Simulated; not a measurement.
# K2PtS2, Hartree-Fock: a self-consistent calculation at fixed positions

Program: an electronic-structure code (development build), plane waves with its own PAW datasets. The cell matches entry 1534323 of the Crystallography Open Database, at 1.005 times its volume per atom.

## Input

Lengths are in Å, energies in eV and positions fractional. Keys for the starting density, mixing and convergence are left out.

```yaml
crystal:
  lattice:
    - [0.0, 0.0, 3.595722]
    - [4.692467, -3.545642, 1.797861]
    - [4.692467, 3.545642, -1.797861]
  atoms:
    - { symbol: K, position: [0.5, 0.692, 0.692] }
    - { symbol: K, position: [0.5, 0.308, 0.308] }
    - { symbol: Pt, position: [0.0, 0.0, 0.0] }
    - { symbol: S, position: [0.716, 0.784, 0.216] }
    - { symbol: S, position: [0.284, 0.216, 0.784] }
kpoints:
  mp_grid: { grid: [4, 2, 2], shift: [0, 0, 0] }
magnetization:
  spin_polarized: false
scf:
  occupations: { method: fermi_dirac }
hamiltonian:
  pseudopotentials: { kind: paw }
  xc: hf
basis:
  ecutwfc: 420
```

## Result

The hybrid ran on the mesh above. Its free energy and density were then corrected to a 6×3×3 mesh, by adding the change that a PBE run showed between the two meshes.

- Free energy: -17216.5815 eV per cell, -3443.3163 eV per atom (its zero depends on the PAW datasets)
- Valence electrons: 48
- k-points at the start of the run: 9
- Spin: not polarised

Electrons near each atom are the smooth valence density's integral over a sphere (radii in Å: K 1.40, Pt 1.40, S 1.32). The spheres may overlap, only waves up to 11 Å⁻¹ are summed, and the values aren't ionic charges.

| Atom | Electrons |
|---|---|
| K 1 | 7.84 |
| K 2 | 7.84 |
| Pt 3 | 17.19 |
| S 4 | 5.56 |
| S 5 | 5.56 |

Long-wave Fourier components of the smooth valence density, as its integral over the cell times exp(-iG·r), in electrons:

| h k l | d, Å | Re | Im |
|---|---|---|---|
| 0 0 1 | 5.658 | 12.3 | 0.00 |
| 0 1 0 | 5.658 | 12.3 | 0.00 |
| 0 1 1 | 4.692 | 13.2 | 0.00 |
| 0 1 -1 | 3.546 | 17.6 | 0.00 |
| 1 0 -1 | 3.358 | 9.37 | 0.00 |
| 1 1 0 | 3.358 | 9.37 | 0.00 |
| 1 0 0 | 3.207 | -0.27 | 0.00 |
| 1 1 -1 | 3.207 | -0.27 | 0.00 |
| 0 1 2 | 2.862 | 19.8 | 0.00 |
| 0 2 1 | 2.862 | 19.8 | 0.00 |
| 0 0 2 | 2.829 | -1.15 | 0.00 |
| 0 2 0 | 2.829 | -1.15 | 0.00 |
| 1 0 -2 | 2.648 | 15.5 | 0.00 |
| 1 1 1 | 2.648 | 15.5 | 0.00 |

This state isn't known to be the ground state.
